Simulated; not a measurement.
# Sn4F8, r2SCAN: a self-consistent calculation at fixed positions

Program: an electronic-structure code (development build), plane waves with its own PAW datasets. The cell is a known structure type with other elements put in, at an estimated volume. It was generated, and needn't be a real material.

## Input

Lengths are in Å, energies in eV and positions fractional. Keys for the starting density, mixing and convergence are left out.

```yaml
crystal:
  lattice:
    - [4.967486, 0.0, 0.0]
    - [0.0, 5.472511, 0.0]
    - [0.0, 0.0, 8.818827]
  atoms:
    - { symbol: Sn, position: [0.234, 0.0083, 0.1311] }
    - { symbol: Sn, position: [0.266, 0.9917, 0.6311] }
    - { symbol: Sn, position: [0.734, 0.4917, 0.8689] }
    - { symbol: Sn, position: [0.766, 0.5083, 0.3689] }
    - { symbol: F, position: [0.971, 0.083, 0.982] }
    - { symbol: F, position: [0.529, 0.917, 0.482] }
    - { symbol: F, position: [0.471, 0.417, 0.018] }
    - { symbol: F, position: [0.029, 0.583, 0.518] }
    - { symbol: F, position: [0.067, 0.246, 0.279] }
    - { symbol: F, position: [0.433, 0.754, 0.779] }
    - { symbol: F, position: [0.567, 0.254, 0.721] }
    - { symbol: F, position: [0.933, 0.746, 0.221] }
kpoints:
  mp_grid: { grid: [4, 4, 2], shift: [0.0, 0.5, 0.5] }
magnetization:
  spin_polarized: false
scf:
  occupations: { method: fermi_dirac }
  lower_state_search: "off"
hamiltonian:
  pseudopotentials: { kind: paw }
  xc: r2scan
basis:
  ecutwfc: 500
```

## Result

- Free energy: -30637.2395 eV per cell, -2553.1033 eV per atom (its zero depends on the PAW datasets)
- Energy extrapolated to zero smearing: -30637.2395 eV per cell
- Valence electrons: 112
- k-points at the start of the run: 6
- Spin: not polarised

Electrons near each atom are the smooth valence density's integral over a sphere (radii in Å: Sn 1.40, F 0.96). The spheres may overlap, only waves up to 11 Å⁻¹ are summed, and the values aren't ionic charges.

| Atom | Electrons |
|---|---|
| Sn 1 | 12.37 |
| Sn 2 | 12.37 |
| Sn 3 | 12.37 |
| Sn 4 | 12.37 |
| F 5 | 6.77 |
| F 6 | 6.77 |
| F 7 | 6.77 |
| F 8 | 6.77 |
| F 9 | 6.77 |
| F 10 | 6.77 |
| F 11 | 6.77 |
| F 12 | 6.77 |

Long-wave Fourier components of the smooth valence density, as its integral over the cell times exp(-iG·r), in electrons:

| h k l | d, Å | Re | Im |
|---|---|---|---|
| 0 1 1 | 4.650 | 0.00 | -9.38 |
| 0 1 -1 | 4.650 | 0.00 | -9.38 |
| 0 0 2 | 4.409 | -2.13 | 0.00 |
| 1 0 1 | 4.328 | 0.00 | -22.3 |
| 1 0 -1 | 4.328 | 0.00 | 22.3 |
| 1 1 0 | 3.678 | 0.00 | -33.5 |
| 1 -1 0 | 3.678 | 0.00 | -33.5 |
| 0 1 2 | 3.433 | 0.00 | -31.0 |
| 0 1 -2 | 3.433 | 0.00 | 31.0 |
| 1 1 1 | 3.395 | 21.7 | 10.8 |
| 1 1 -1 | 3.395 | 21.7 | -10.8 |
| 1 -1 1 | 3.395 | 21.7 | -10.8 |
| 1 -1 -1 | 3.395 | 21.7 | 10.8 |
| 1 0 2 | 3.298 | -32.1 | 0.00 |

This state isn't known to be the ground state.
